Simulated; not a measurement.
# Ge4Ni2Ce2, PBE +U: a self-consistent calculation at fixed positions

Program: an electronic-structure code (development build), plane waves with its own PAW datasets. The cell is a known structure type with other elements put in, at an estimated volume. It was generated, and needn't be a real material.

## Input

Lengths are in Å, energies in eV and positions fractional. Keys for the starting density, mixing and convergence are left out.

```yaml
crystal:
  lattice:
    - [4.21531142, 0.0, 0.0]
    - [2.10765521, -8.39325925, 0.0]
    - [0.0, 0.0, -4.1364919]
  atoms:
    - { symbol: Ge, position: [0.4508, 0.0984, 0.75] }
    - { symbol: Ge, position: [0.5492, 0.9016, 0.25] }
    - { symbol: Ge, position: [0.7482, 0.5036, 0.75] }
    - { symbol: Ge, position: [0.2518, 0.4964, 0.25] }
    - { symbol: Ni, position: [0.3167, 0.3666, 0.75], spin: 2.0 }
    - { symbol: Ni, position: [0.6833, 0.6334, 0.25], spin: 2.0 }
    - { symbol: Ce, position: [0.105, 0.79, 0.75], spin: 1.0 }
    - { symbol: Ce, position: [0.895, 0.21, 0.25], spin: 1.0 }
kpoints:
  mp_grid: { grid: [5, 2, 4], shift: [0.0, 0.5, 0.5] }
magnetization:
  spin_polarized: true
scf:
  occupations: { method: fermi_dirac }
hamiltonian:
  pseudopotentials: { kind: paw }
  xc: pbe
  hubbard:
    projectors: all-electron-ortho-atomic
    sites:
      - { species: Ce, l: f, u_eff: 2.56 }
      - { species: Ni, l: d, u_eff: 1.92 }
basis:
  ecutwfc: 420
```

## Result

- Free energy: -42013.1447 eV per cell, -5251.6431 eV per atom (its zero depends on the PAW datasets)
- Energy extrapolated to zero smearing: -42013.0848 eV per cell
- Valence electrons: 116
- k-points at the start of the run: 10
- Spin: collinear
- Total spin moment of the cell: about 1.9 μB

Electrons near each atom are the smooth valence density's integral over a sphere (radii in Å: Ge 1.40, Ni 1.38, Ce 1.40). The spheres may overlap, only waves up to 11 Å⁻¹ are summed, and the values aren't ionic charges. The spin moments are the program's own, from other spheres that don't overlap.

| Atom | Electrons | Spin moment, μB |
|---|---|---|
| Ge 1 | 13.18 | 0.00 |
| Ge 2 | 13.18 | 0.00 |
| Ge 3 | 13.26 | 0.00 |
| Ge 4 | 13.26 | 0.00 |
| Ni 5 | 18.16 | -0.02 |
| Ni 6 | 18.16 | -0.02 |
| Ce 7 | 9.40 | 0.95 |
| Ce 8 | 9.40 | 0.95 |

Long-wave Fourier components of the smooth valence density, as its integral over the cell times exp(-iG·r), in electrons:

| h k l | d, Å | Re | Im |
|---|---|---|---|
| 0 1 0 | 8.393 | -22.8 | 0.00 |
| 0 2 0 | 4.197 | 14.3 | 0.00 |
| 1 0 0 | 4.088 | -23.2 | 0.00 |
| 1 1 0 | 4.088 | -23.2 | 0.00 |
| 0 1 1 | 3.710 | 22.3 | 0.00 |
| 0 1 -1 | 3.710 | -22.3 | 0.00 |
| 1 2 0 | 3.367 | 11.4 | 0.00 |
| 1 -1 0 | 3.367 | 11.4 | 0.00 |
| 0 2 1 | 2.946 | -12.2 | 0.00 |
| 0 2 -1 | 2.946 | 12.2 | 0.00 |
| 1 0 1 | 2.908 | 16.6 | 0.00 |
| 1 0 -1 | 2.908 | -16.6 | 0.00 |
| 1 1 1 | 2.908 | -16.6 | 0.00 |
| 1 1 -1 | 2.908 | 16.6 | 0.00 |

This state isn't known to be the ground state. An open f shell has many self-consistent states, and a run often ends in a higher one.
